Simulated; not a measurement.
# O8Te2Se2, PBE: a self-consistent calculation at fixed positions

Program: an electronic-structure code (development build), plane waves with its own PAW datasets. The cell is a crystal's, with a point defect. It was generated, and needn't be a real material. It carries a charge of +2 e.

## Input

Lengths are in Å, energies in eV and positions fractional. Keys for the starting density, mixing and convergence are left out.

```yaml
crystal:
  lattice:
    - [4.410586, 0.010686, 0.011662]
    - [-0.067643, 6.779504, 0.008984]
    - [-2.150316, -3.391607, 6.292994]
  atoms:
    - { symbol: O, position: [0.350273, 0.769264, 0.214423] }
    - { symbol: Te, position: [0.333605, 0.11795, 0.22733] }
    - { symbol: Se, position: [0.810945, 0.253178, 0.495243] }
    - { symbol: O, position: [0.683874, 0.0249, 0.086949] }
    - { symbol: O, position: [0.333759, 0.411395, 0.204458] }
    - { symbol: O, position: [0.835128, 0.759283, 0.502912] }
    - { symbol: O, position: [0.923743, 0.351057, 0.771718] }
    - { symbol: Te, position: [0.621554, 0.903607, 0.801983] }
    - { symbol: O, position: [0.075614, 0.96497, 0.89583] }
    - { symbol: O, position: [0.592026, 0.620669, 0.782979] }
    - { symbol: O, position: [0.629949, 0.20469, 0.765555] }
    - { symbol: Se, position: [0.634655, 0.632037, 0.261879] }
kpoints:
  mp_grid: { grid: [4, 3, 3], shift: [0.0, 0.5, 0.5] }
magnetization:
  spin_polarized: false
scf:
  occupations: { method: fermi_dirac, width: 0.0136 }
  lower_state_search: "off"
hamiltonian:
  pseudopotentials: { kind: paw }
  xc: pbe
total_charge: 2
basis:
  ecutwfc: 420
```

## Result

- Free energy: -29430.5924 eV per cell, -2452.5494 eV per atom (its zero depends on the PAW datasets)
- Energy extrapolated to zero smearing: -29430.5890 eV per cell
- Valence electrons: 110
- k-points at the start of the run: 19
- Spin: not polarised

Electrons near each atom are the smooth valence density's integral over a sphere (radii in Å: O 0.95, Te 1.40, Se 1.40). The spheres may overlap, only waves up to 11 Å⁻¹ are summed, and the values aren't ionic charges.

| Atom | Electrons |
|---|---|
| O 1 | 5.74 |
| Te 2 | 14.10 |
| Se 3 | 15.30 |
| O 4 | 5.76 |
| O 5 | 5.62 |
| O 6 | 5.81 |
| O 7 | 5.42 |
| Te 8 | 14.70 |
| O 9 | 5.66 |
| O 10 | 5.48 |
| O 11 | 5.38 |
| Se 12 | 17.17 |

Long-wave Fourier components of the smooth valence density, as the integral over the cell of the density times exp(-iG·r), in electrons:

| h k l | d, Å | Re | Im |
|---|---|---|---|
| 0 0 1 | 6.303 | -0.01 | -8.85 |
| 0 1 0 | 5.976 | 12.4 | -2.42 |
| 0 1 -1 | 5.966 | 11.3 | 0.44 |
| 1 0 0 | 4.171 | -21.3 | 25.9 |
| 1 0 -1 | 4.155 | 10.4 | -26.4 |
| 1 -1 0 | 3.710 | 2.64 | 8.25 |
| 1 1 -1 | 3.684 | -0.91 | 1.42 |
| 0 1 1 | 3.575 | 11.7 | 14.7 |
| 0 1 -2 | 3.569 | 10.8 | -12.9 |
| 0 2 -1 | 3.390 | 47.7 | 1.07 |
| 1 -1 1 | 3.203 | -4.86 | -12.1 |
| 1 -1 -1 | 3.192 | 17.1 | 16.4 |
| 1 1 0 | 3.189 | -4.41 | -14.0 |
| 1 1 -2 | 3.172 | 10.5 | 13.6 |

This state isn't known to be the ground state.
